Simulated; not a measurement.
# Pr2F2O2, r2SCAN with spin-orbit coupling: a self-consistent calculation at fixed positions

Program: an electronic-structure code (development build), plane waves with its own PAW datasets. The cell is a known structure type with other elements put in, at an estimated volume. It was generated, and needn't be a real material.

## Input

Lengths are in Å, energies in eV and positions fractional. Keys for the starting density, mixing and convergence are left out.

```yaml
crystal:
  lattice:
    - [3.869646, 0.0, 0.0]
    - [-1.934823, 3.351213, 0.0]
    - [-1.934823, 1.117071, 6.417141]
  atoms:
    - { symbol: Pr, position: [0.2412, 0.7588, 0.7236], spin: 2, spin_axis: [-0.28475, 0.1644, 0.9444] }
    - { symbol: Pr, position: [0.7588, 0.2412, 0.2764], spin: 2, spin_axis: [-0.28475, 0.1644, 0.9444] }
    - { symbol: F, position: [0.372, 0.628, 0.116] }
    - { symbol: F, position: [0.628, 0.372, 0.884] }
    - { symbol: O, position: [0.117, 0.883, 0.351] }
    - { symbol: O, position: [0.883, 0.117, 0.649] }
kpoints:
  mp_grid: { grid: [5, 5, 3], shift: [0.0, 0.0, 0.0] }
magnetization:
  noncollinear: true
  spin_orbit: true
scf:
  occupations: { method: fermi_dirac }
hamiltonian:
  pseudopotentials: { kind: paw_fr }
  xc: r2scan
basis:
  ecutwfc: 500
```

## Result

- Free energy: -16636.5038 eV per cell, -2772.7506 eV per atom (its zero depends on the PAW datasets)
- Energy extrapolated to zero smearing: -16636.4925 eV per cell
- Valence electrons: 52
- k-points at the start of the run: 38
- Spin: spinor wavefunctions
- Total spin moment of the cell: about (-1.1, 0.7, 3.8) μB

Electrons near each atom are the smooth valence density's integral over a sphere (radii in Å: Pr 1.40, F 0.96, O 0.95). The spheres may overlap, only waves up to 11 Å⁻¹ are summed, and the values aren't ionic charges. The spin moments are the program's own, under a smooth weight round each atom that overlaps its neighbours', so an atom can show some of a neighbour's spin and they needn't add up to the total.

| Atom | Electrons | Spin moment (x, y, z), μB |
|---|---|---|
| Pr 1 | 10.55 | -0.53, 0.30, 1.74 |
| Pr 2 | 10.55 | -0.53, 0.30, 1.74 |
| F 3 | 6.78 | -0.01, 0.01, 0.03 |
| F 4 | 6.78 | -0.01, 0.01, 0.03 |
| O 5 | 5.79 | -0.02, 0.01, 0.06 |
| O 6 | 5.79 | -0.02, 0.01, 0.06 |

Long-wave Fourier components of the smooth valence density, as its integral over the cell times exp(-iG·r), in electrons:

| h k l | d, Å | Re | Im |
|---|---|---|---|
| 0 0 1 | 6.417 | -0.30 | 0.00 |
| 0 1 0 | 3.302 | -0.04 | 0.00 |
| 1 0 0 | 3.302 | -0.04 | 0.00 |
| 1 -1 -1 | 3.302 | -0.05 | 0.00 |
| 0 0 2 | 3.209 | -13.3 | 0.00 |
| 0 1 1 | 3.165 | -11.6 | 0.00 |
| 1 0 -1 | 3.165 | -11.6 | 0.00 |
| 1 -1 0 | 3.165 | -11.7 | 0.00 |
| 0 1 -1 | 2.750 | -9.32 | 0.00 |
| 1 0 1 | 2.750 | -9.32 | 0.00 |
| 1 -1 -2 | 2.750 | -9.31 | 0.00 |
| 0 1 2 | 2.528 | 1.79 | 0.00 |
| 1 0 -2 | 2.528 | 1.79 | 0.00 |
| 1 -1 1 | 2.528 | 1.82 | 0.00 |

A later search on this cell and these settings reached a state 10 meV per atom lower, so the state above isn't the ground state. An open f shell has many self-consistent states, and a run often ends in a higher one.
